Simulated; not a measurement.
# In4Ba, a composed functional: a self-consistent calculation at fixed positions

Program: an electronic-structure code (development build), plane waves with its own PAW datasets. The cell is a known structure type with other elements put in, at an estimated volume, with no exact symmetry. It was generated, and needn't be a real material.

## Input

Lengths are in Å, energies in eV and positions fractional. Keys for the starting density, mixing and convergence are left out.

```yaml
crystal:
  lattice:
    - [-0.0547697, 5.09746089, 0.18348064]
    - [5.00696028, -0.0547697, 0.15240911]
    - [2.29544442, 2.30386484, -5.76641162]
  atoms:
    - { symbol: In, position: [0.790287, 0.266315, 0.47674] }
    - { symbol: In, position: [0.282576, 0.691997, 0.48775] }
    - { symbol: In, position: [0.398451, 0.398143, 0.200806] }
    - { symbol: In, position: [0.586941, 0.612206, 0.756135] }
    - { symbol: Ba, position: [0.984375, 0.994929, 0.014647] }
kpoints:
  mp_grid: { grid: [4, 4, 3], shift: [0.0, 0.0, 0.0] }
magnetization:
  spin_polarized: false
scf:
  occupations: { method: tetrahedron }
  lower_state_search: "off"
hamiltonian:
  pseudopotentials: { kind: paw }
  xc: { exchange: r2scan, correlation: pbe }
basis:
  ecutwfc: 500
```

## Result

- Free energy: -28411.5022 eV per cell, -5682.3004 eV per atom (its zero depends on the PAW datasets)
- Valence electrons: 62
- k-points at the start of the run: 26
- Spin: not polarised

Electrons near each atom are the smooth valence density's integral over a sphere (radii in Å: In 1.40, Ba 1.40). The spheres may overlap, only waves up to 11 Å⁻¹ are summed, and the values aren't ionic charges.

| Atom | Electrons |
|---|---|
| In 1 | 11.43 |
| In 2 | 11.51 |
| In 3 | 11.58 |
| In 4 | 11.58 |
| Ba 5 | 7.34 |

Long-wave Fourier components of the smooth valence density, as its integral over the cell times exp(-iG·r), in electrons:

| h k l | d, Å | Re | Im |
|---|---|---|---|
| 0 0 1 | 5.914 | -11.0 | -2.62 |
| 1 0 0 | 4.803 | -10.4 | -0.27 |
| 0 1 0 | 4.710 | -14.5 | 0.09 |
| 1 0 1 | 4.553 | -7.63 | -2.50 |
| 0 1 1 | 4.505 | -5.28 | -0.96 |
| 1 -1 0 | 3.611 | 5.80 | 7.73 |
| 1 1 1 | 3.521 | 4.34 | 2.46 |
| 1 0 -1 | 3.233 | 9.43 | 0.45 |
| 0 1 -1 | 3.194 | 15.5 | -0.71 |
| 1 1 0 | 3.160 | 23.7 | -0.96 |
| 1 -1 -1 | 3.092 | 21.0 | -6.60 |
| 1 -1 1 | 3.072 | 19.4 | -3.46 |
| 1 0 2 | 3.011 | 11.2 | 2.53 |
| 0 1 2 | 3.006 | 8.76 | 0.49 |

This state isn't known to be the ground state.
